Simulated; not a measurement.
# Mn2W2O8, a composed functional: a self-consistent calculation at fixed positions

Program: an electronic-structure code (development build), plane waves with its own PAW datasets. The cell is disordered. It was generated, and needn't be a real material.

## Input

Lengths are in Å, energies in eV and positions fractional. Keys for the starting density, mixing and convergence are left out.

```yaml
crystal:
  lattice:
    - [4.421027, 0.564637, 0.149202]
    - [0.346547, 5.442785, 0.016966]
    - [0.152035, 0.979529, 6.349741]
  atoms:
    - { symbol: Mn, position: [0.599627, 0.412215, 0.067052] }
    - { symbol: Mn, position: [0.404045, 0.036842, 0.874964] }
    - { symbol: W, position: [0.365587, 0.575843, 0.485226] }
    - { symbol: W, position: [0.848312, 0.055779, 0.506827] }
    - { symbol: O, position: [0.164954, 0.720402, 0.100151] }
    - { symbol: O, position: [0.010328, 0.080442, 0.128678] }
    - { symbol: O, position: [0.931784, 0.908796, 0.88869] }
    - { symbol: O, position: [0.100797, 0.454557, 0.964981] }
    - { symbol: O, position: [0.905086, 0.495048, 0.717192] }
    - { symbol: O, position: [0.161269, 0.315943, 0.259315] }
    - { symbol: O, position: [0.420459, 0.005323, 0.295274] }
    - { symbol: O, position: [0.759273, 0.845343, 0.156432] }
kpoints:
  mp_grid: { grid: [4, 4, 3], shift: [0.5, 0.5, 0.5] }
magnetization:
  spin_polarized: false
scf:
  occupations: { method: fermi_dirac, width: 0.0468 }
  lower_state_search: "off"
hamiltonian:
  pseudopotentials: { kind: paw }
  xc: { exchange: pbe, correlation: vwn5 }
basis:
  ecutwfc: 420
```

## Result

- Free energy: -33360.0603 eV per cell, -2780.0050 eV per atom (its zero depends on the PAW datasets)
- Energy extrapolated to zero smearing: -33359.9838 eV per cell
- Valence electrons: 106
- k-points at the start of the run: 24
- Spin: not polarised

Electrons near each atom are the smooth valence density's integral over a sphere (radii in Å: Mn 1.40, W 1.40, O 0.95). The spheres may overlap, only waves up to 11 Å⁻¹ are summed, and the values aren't ionic charges.

| Atom | Electrons |
|---|---|
| Mn 1 | 13.93 |
| Mn 2 | 13.91 |
| W 3 | 11.71 |
| W 4 | 11.72 |
| O 5 | 5.42 |
| O 6 | 5.44 |
| O 7 | 5.45 |
| O 8 | 5.38 |
| O 9 | 5.37 |
| O 10 | 5.45 |
| O 11 | 5.42 |
| O 12 | 5.39 |

Long-wave Fourier components of the smooth valence density, as its integral over the cell times exp(-iG·r), in electrons:

| h k l | d, Å | Re | Im |
|---|---|---|---|
| 0 0 1 | 6.340 | 16.6 | -9.07 |
| 0 1 0 | 5.298 | 6.05 | -5.32 |
| 0 1 1 | 4.392 | -0.99 | -0.44 |
| 1 0 0 | 4.374 | -1.62 | -3.48 |
| 0 1 -1 | 3.803 | 2.07 | -5.50 |
| 1 1 0 | 3.718 | 5.11 | 6.78 |
| 1 0 1 | 3.683 | -3.59 | 1.02 |
| 1 0 -1 | 3.523 | 0.40 | -2.77 |
| 1 1 1 | 3.427 | -6.28 | -11.8 |
| 0 0 2 | 3.170 | 13.9 | -1.86 |
| 1 -1 0 | 3.109 | 0.80 | 1.15 |
| 1 1 -1 | 3.025 | -8.77 | 5.45 |
| 0 1 2 | 2.913 | -6.26 | 15.6 |
| 1 -1 -1 | 2.850 | -8.24 | -11.5 |

This state isn't known to be the ground state.
